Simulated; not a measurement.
# In2HgS4, a composed functional: a self-consistent calculation at fixed positions

Program: an electronic-structure code (development build), plane waves with its own PAW datasets. The cell is a known structure type with other elements put in, then strained and with its atoms displaced. It was generated, and needn't be a real material.

## Input

Lengths are in Å, energies in eV and positions fractional. Keys for the starting density, mixing and convergence are left out.

```yaml
crystal:
  lattice:
    - [0.043326, 5.57853, -0.077954]
    - [5.508798, 0.043326, 0.006777]
    - [2.769286, 2.88887, -5.570919]
  atoms:
    - { symbol: In, position: [0.747557, 0.260473, 0.498754] }
    - { symbol: Hg, position: [0.012927, 0.022104, 0.996828] }
    - { symbol: S, position: [0.360209, 0.402975, 0.735007] }
    - { symbol: S, position: [0.595068, 0.106566, 0.267196] }
    - { symbol: S, position: [0.919773, 0.891142, 0.713371] }
    - { symbol: S, position: [0.150294, 0.647394, 0.255322] }
    - { symbol: In, position: [0.503605, 0.503052, 0.981792] }
kpoints:
  mp_grid: { grid: [2, 2, 2], shift: [0, 0, 0] }
magnetization:
  spin_polarized: false
scf:
  occupations: { method: gaussian, width: 0.0788 }
hamiltonian:
  pseudopotentials: { kind: paw }
  xc: { exchange: pbe, correlation: pbe, exx: { coeff: 0.429 } }
basis:
  ecutwfc: 420
```

## Result

The hybrid ran on the mesh above. Its free energy and density were then corrected to a 4×4×3 mesh, by adding the change that a PBE run showed between the two meshes.

- Free energy: -28637.7530 eV per cell, -4091.1076 eV per atom (its zero depends on the PAW datasets)
- Valence electrons: 70
- k-points at the start of the run: 8
- Spin: not polarised

Electrons near each atom are the smooth valence density's integral over a sphere (radii in Å: In 1.40, Hg 1.40, S 1.32). The spheres may overlap, only waves up to 11 Å⁻¹ are summed, and the values aren't ionic charges.

| Atom | Electrons |
|---|---|
| In 1 | 11.51 |
| Hg 2 | 18.77 |
| S 3 | 5.52 |
| S 4 | 5.39 |
| S 5 | 5.35 |
| S 6 | 5.39 |
| In 7 | 11.50 |

Long-wave Fourier components of the smooth valence density, as the integral over the cell of the density times exp(-iG·r), in electrons:

| h k l | d, Å | Re | Im |
|---|---|---|---|
| 0 0 1 | 5.534 | 14.8 | 1.32 |
| 1 0 1 | 5.037 | 6.43 | -10.4 |
| 0 1 0 | 4.937 | 6.12 | -11.1 |
| 0 1 1 | 4.926 | 6.67 | 5.91 |
| 1 0 0 | 4.925 | 6.09 | 6.62 |
| 1 1 1 | 3.950 | 14.3 | -1.89 |
| 1 -1 0 | 3.888 | 14.6 | 0.23 |
| 1 1 2 | 3.243 | 28.7 | -13.0 |
| 1 -1 1 | 3.214 | 28.0 | 14.3 |
| 1 1 0 | 3.188 | 30.0 | 7.72 |
| 1 -1 -1 | 3.150 | 28.5 | -11.1 |
| 1 0 2 | 3.117 | 5.30 | 5.98 |
| 0 1 -1 | 3.069 | 4.73 | 7.03 |
| 0 1 2 | 3.061 | 5.36 | -11.0 |

This state isn't known to be the ground state.
